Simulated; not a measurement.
# Tl3Zn3, PBE: a self-consistent calculation at fixed positions

Program: an electronic-structure code (development build), plane waves with its own PAW datasets. The cell is a known structure type with other elements put in, then strained and with its atoms displaced. It was generated, and needn't be a real material.

## Input

Lengths are in Å, energies in eV and positions fractional. Keys for the starting density, mixing and convergence are left out.

```yaml
crystal:
  lattice:
    - [2.888129, 4.809543, -0.019658]
    - [-2.774956, 4.744202, 0.037314]
    - [-0.047153, 0.008437, 4.56074]
  atoms:
    - { symbol: Tl, position: [0.497191, 0.496431, 0.005539] }
    - { symbol: Tl, position: [0.490415, 0.010755, 0.995357] }
    - { symbol: Tl, position: [0.005802, 0.503851, 0.000246] }
    - { symbol: Zn, position: [0.99788, 0.006734, 0.999959] }
    - { symbol: Zn, position: [0.328334, 0.341002, 0.509382] }
    - { symbol: Zn, position: [0.667697, 0.660054, 0.512396] }
kpoints:
  mp_grid: { grid: [4, 4, 4], shift: [0.5, 0.0, 0.0] }
magnetization:
  spin_polarized: false
scf:
  occupations: { method: fermi_dirac }
  lower_state_search: "off"
hamiltonian:
  pseudopotentials: { kind: paw }
  xc: pbe
basis:
  ecutwfc: 420
```

## Result

- Free energy: -44284.1115 eV per cell, -7380.6853 eV per atom (its zero depends on the PAW datasets)
- Energy extrapolated to zero smearing: -44284.0711 eV per cell
- Valence electrons: 75
- k-points at the start of the run: 32
- Spin: not polarised

Electrons near each atom are the smooth valence density's integral over a sphere (radii in Å: Tl 1.40, Zn 1.40). The spheres may overlap, only waves up to 11 Å⁻¹ are summed, and the values aren't ionic charges.

| Atom | Electrons |
|---|---|
| Tl 1 | 11.66 |
| Tl 2 | 11.63 |
| Tl 3 | 11.61 |
| Zn 4 | 11.20 |
| Zn 5 | 11.26 |
| Zn 6 | 11.20 |

Long-wave Fourier components of the smooth valence density, as its integral over the cell times exp(-iG·r), in electrons:

| h k l | d, Å | Re | Im |
|---|---|---|---|
| 1 0 0 | 4.921 | -9.68 | -1.13 |
| 0 1 0 | 4.821 | -10.7 | -1.04 |
| 1 1 0 | 4.776 | -9.40 | 0.68 |
| 0 0 1 | 4.560 | 18.8 | 1.31 |
| 1 0 -1 | 3.371 | 9.97 | -0.09 |
| 0 1 1 | 3.345 | 10.7 | -1.06 |
| 1 0 1 | 3.319 | 9.69 | -1.19 |
| 1 1 1 | 3.305 | 9.88 | -0.42 |
| 1 1 -1 | 3.291 | 9.55 | 1.68 |
| 0 1 -1 | 3.281 | 10.9 | -0.74 |
| 1 -1 0 | 2.830 | 17.9 | -0.07 |
| 2 1 0 | 2.803 | 17.8 | 0.81 |
| 1 2 0 | 2.748 | 17.7 | -0.92 |
| 2 0 0 | 2.460 | 15.6 | 0.45 |

This state isn't known to be the ground state.
